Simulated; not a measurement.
# GeTiO3Cl, PBE: a self-consistent calculation at fixed positions

Program: an electronic-structure code (development build), plane waves with its own PAW datasets. The cell is a crystal's, with a point defect. It was generated, and needn't be a real material.

## Input

Lengths are in Å, energies in eV and positions fractional. Keys for the starting density, mixing and convergence are left out.

```yaml
crystal:
  lattice:
    - [4.242775, 0.022062, -0.004762]
    - [0.022062, 4.214508, -0.003272]
    - [-0.004762, -0.003272, 4.243476]
  atoms:
    - { symbol: Ge, position: [0.009323, 0.999623, 0.004695] }
    - { symbol: Ti, position: [0.535412, 0.480918, 0.520533] }
    - { symbol: O, position: [0.997272, 0.473477, 0.495689] }
    - { symbol: O, position: [0.475497, 0.000934, 0.516827] }
    - { symbol: O, position: [0.507098, 0.487449, 0.012482] }
    - { symbol: Cl, position: [0.957346, 0.911666, 0.475661] }
kpoints:
  mp_grid: { grid: [4, 4, 4], shift: [0.0, 0.5, 0.5] }
magnetization:
  spin_polarized: false
scf:
  occupations: { method: fermi_dirac }
  lower_state_search: "off"
hamiltonian:
  pseudopotentials: { kind: paw }
  xc: pbe
basis:
  ecutwfc: 420
```

## Result

- Free energy: -9571.6710 eV per cell, -1595.2785 eV per atom (its zero depends on the PAW datasets)
- Energy extrapolated to zero smearing: -9571.6392 eV per cell
- Valence electrons: 51
- k-points at the start of the run: 32
- Spin: not polarised

Electrons near each atom are the smooth valence density's integral over a sphere (radii in Å: Ge 1.40, Ti 1.40, O 0.95, Cl 1.28). The spheres may overlap, only waves up to 11 Å⁻¹ are summed, and the values aren't ionic charges.

| Atom | Electrons |
|---|---|
| Ge 1 | 12.95 |
| Ti 2 | 11.14 |
| O 3 | 5.64 |
| O 4 | 5.60 |
| O 5 | 5.51 |
| Cl 6 | 6.81 |

Long-wave Fourier components of the smooth valence density, as its integral over the cell times exp(-iG·r), in electrons:

| h k l | d, Å | Re | Im |
|---|---|---|---|
| 0 0 1 | 4.244 | -7.49 | 0.08 |
| 1 0 0 | 4.243 | 1.89 | 2.10 |
| 0 1 0 | 4.214 | 1.36 | 0.11 |
| 1 1 0 | 3.006 | 14.7 | -0.16 |
| 1 0 -1 | 3.004 | 8.68 | -0.33 |
| 1 0 1 | 2.997 | 8.73 | -4.18 |
| 0 1 -1 | 2.993 | 8.78 | 0.23 |
| 0 1 1 | 2.988 | 9.53 | -1.17 |
| 1 -1 0 | 2.974 | 15.2 | -4.53 |
| 1 1 -1 | 2.456 | 11.7 | 0.08 |
| 1 1 1 | 2.450 | 12.5 | -0.56 |
| 1 -1 -1 | 2.436 | 11.5 | 2.22 |
| 1 -1 1 | 2.435 | 11.9 | 1.29 |
| 0 0 2 | 2.122 | 23.7 | -2.19 |

This state isn't known to be the ground state.
